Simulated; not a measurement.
# SCH2, PBEsol: a self-consistent calculation at fixed positions

Program: an electronic-structure code (development build), plane waves with its own PAW datasets. The system is an isolated atom, molecule or cluster in a periodic box.

## Input

Lengths are in Å, energies in eV and positions fractional. Keys for the starting density, mixing and convergence are left out.

```yaml
crystal:
  lattice:
    - [11.219945, 0.0, 0.0]
    - [0.0, 11.775549, 0.0]
    - [0.0, 0.0, 11.816057]
  atoms:
    - { symbol: S, position: [0.513798484, 0.583521995, 0.584949783] }
    - { symbol: C, position: [0.5035998, 0.497074265, 0.466713198] }
    - { symbol: H, position: [0.562898284, 0.416478005, 0.469405253] }
    - { symbol: H, position: [0.437101716, 0.509794473, 0.415050217] }
kpoints:
  mp_grid: { grid: [1, 1, 1], shift: [0.0, 0.0, 0.0] }
magnetization:
  spin_polarized: false
scf:
  occupations: { method: fermi_dirac, width: 0.0224 }
  lower_state_search: "off"
hamiltonian:
  pseudopotentials: { kind: paw }
  xc: pbesol
basis:
  ecutwfc: 420
```

## Result

- Free energy: -1160.9054 eV per cell, -290.2264 eV per atom (its zero depends on the PAW datasets)
- Energy extrapolated to zero smearing: -1160.9054 eV per cell
- Valence electrons: 12
- k-points at the start of the run: 1
- Spin: not polarised

Electrons near each atom are the smooth valence density's integral over a sphere (radii in Å: S 1.32, C 1.06, H 0.66). The spheres may overlap, only waves up to 11 Å⁻¹ are summed, and the values aren't ionic charges.

| Atom | Electrons |
|---|---|
| S 1 | 5.36 |
| C 2 | 4.19 |
| H 3 | 0.78 |
| H 4 | 1.02 |

Long-wave Fourier components of the smooth valence density, as its integral over the cell times exp(-iG·r), in electrons:

| h k l | d, Å | Re | Im |
|---|---|---|---|
| 0 0 1 | 11.816 | -10.4 | 1.54 |
| 0 1 0 | 11.775 | -10.5 | 2.45 |
| 1 0 0 | 11.220 | -11.2 | 0.59 |
| 0 1 1 | 8.341 | 7.76 | -3.03 |
| 0 1 -1 | 8.341 | 10.7 | -0.86 |
| 1 0 1 | 8.136 | 9.44 | -1.93 |
| 1 0 -1 | 8.136 | 10.1 | 0.92 |
| 1 1 0 | 8.123 | 9.84 | -2.78 |
| 1 -1 0 | 8.123 | 9.90 | 1.81 |
| 1 1 1 | 6.694 | -6.99 | 3.09 |
| 1 1 -1 | 6.694 | -10.3 | 1.38 |
| 1 -1 1 | 6.694 | -9.67 | -0.27 |
| 1 -1 -1 | 6.694 | -7.59 | -2.54 |
| 0 0 2 | 5.908 | 6.71 | -1.89 |

This state isn't known to be the ground state.
